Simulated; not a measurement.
# Li2Se, a composed functional: a self-consistent calculation at fixed positions

Program: an electronic-structure code (development build), plane waves with its own PAW datasets. The cell is strained, with displaced atoms. It was generated, and needn't be a real material.

## Input

Lengths are in Å, energies in eV and positions fractional. Keys for the starting density, mixing and convergence are left out.

```yaml
crystal:
  lattice:
    - [-0.088548, 2.993178, 2.97235]
    - [2.896071, -0.096459, 2.98026]
    - [2.87363, 2.978646, -0.074017]
  atoms:
    - { symbol: Li, position: [0.249464, 0.211944, 0.270403] }
    - { symbol: Li, position: [0.731876, 0.689202, 0.77069] }
    - { symbol: Se, position: [0.014651, 0.973056, 0.031138] }
kpoints:
  mp_grid: { grid: [3, 3, 3], shift: [0, 0, 0] }
magnetization:
  spin_polarized: false
scf:
  occupations: { method: fermi_dirac }
hamiltonian:
  pseudopotentials: { kind: paw }
  xc:
    exchange: hjs_pbesol
    correlation: pbesol
    exx: { coeff: 0.222, omega: 0.274 }
basis:
  ecutwfc: 420
```

## Result

The hybrid ran on the mesh above. Its free energy and density were then corrected to a 5×5×5 mesh, by adding the change that a PBEsol run showed between the two meshes.

- Free energy: -5847.6934 eV per cell, -1949.2311 eV per atom (its zero depends on the PAW datasets)
- Valence electrons: 22
- k-points at the start of the run: 14
- Spin: not polarised

Electrons near each atom are the smooth valence density's integral over a sphere (radii in Å: Li 1.40, Se 1.40). The spheres may overlap, only waves up to 11 Å⁻¹ are summed, and the values aren't ionic charges.

| Atom | Electrons |
|---|---|
| Li 1 | 2.83 |
| Li 2 | 2.79 |
| Se 3 | 15.17 |

Long-wave Fourier components of the smooth valence density, as its integral over the cell times exp(-iG·r), in electrons:

| h k l | d, Å | Re | Im |
|---|---|---|---|
| 0 1 0 | 3.501 | 11.6 | 1.93 |
| 1 0 0 | 3.491 | 11.8 | -1.13 |
| 0 0 1 | 3.466 | 11.8 | -2.33 |
| 1 1 1 | 3.354 | 12.1 | -1.29 |
| 1 0 1 | 3.032 | 6.88 | -2.88 |
| 1 1 0 | 3.012 | 7.53 | -0.49 |
| 0 1 1 | 2.927 | 7.18 | -0.95 |
| 0 1 -1 | 2.167 | 10.6 | 4.30 |
| 1 -1 0 | 2.147 | 11.0 | -2.91 |
| 1 0 -1 | 2.124 | 11.2 | 1.42 |
| 2 1 1 | 2.108 | 10.8 | -0.80 |
| 1 2 1 | 2.075 | 10.5 | 1.98 |
| 1 1 2 | 2.067 | 10.6 | -2.12 |
| 1 -1 1 | 1.851 | 6.39 | -3.17 |

This state isn't known to be the ground state.
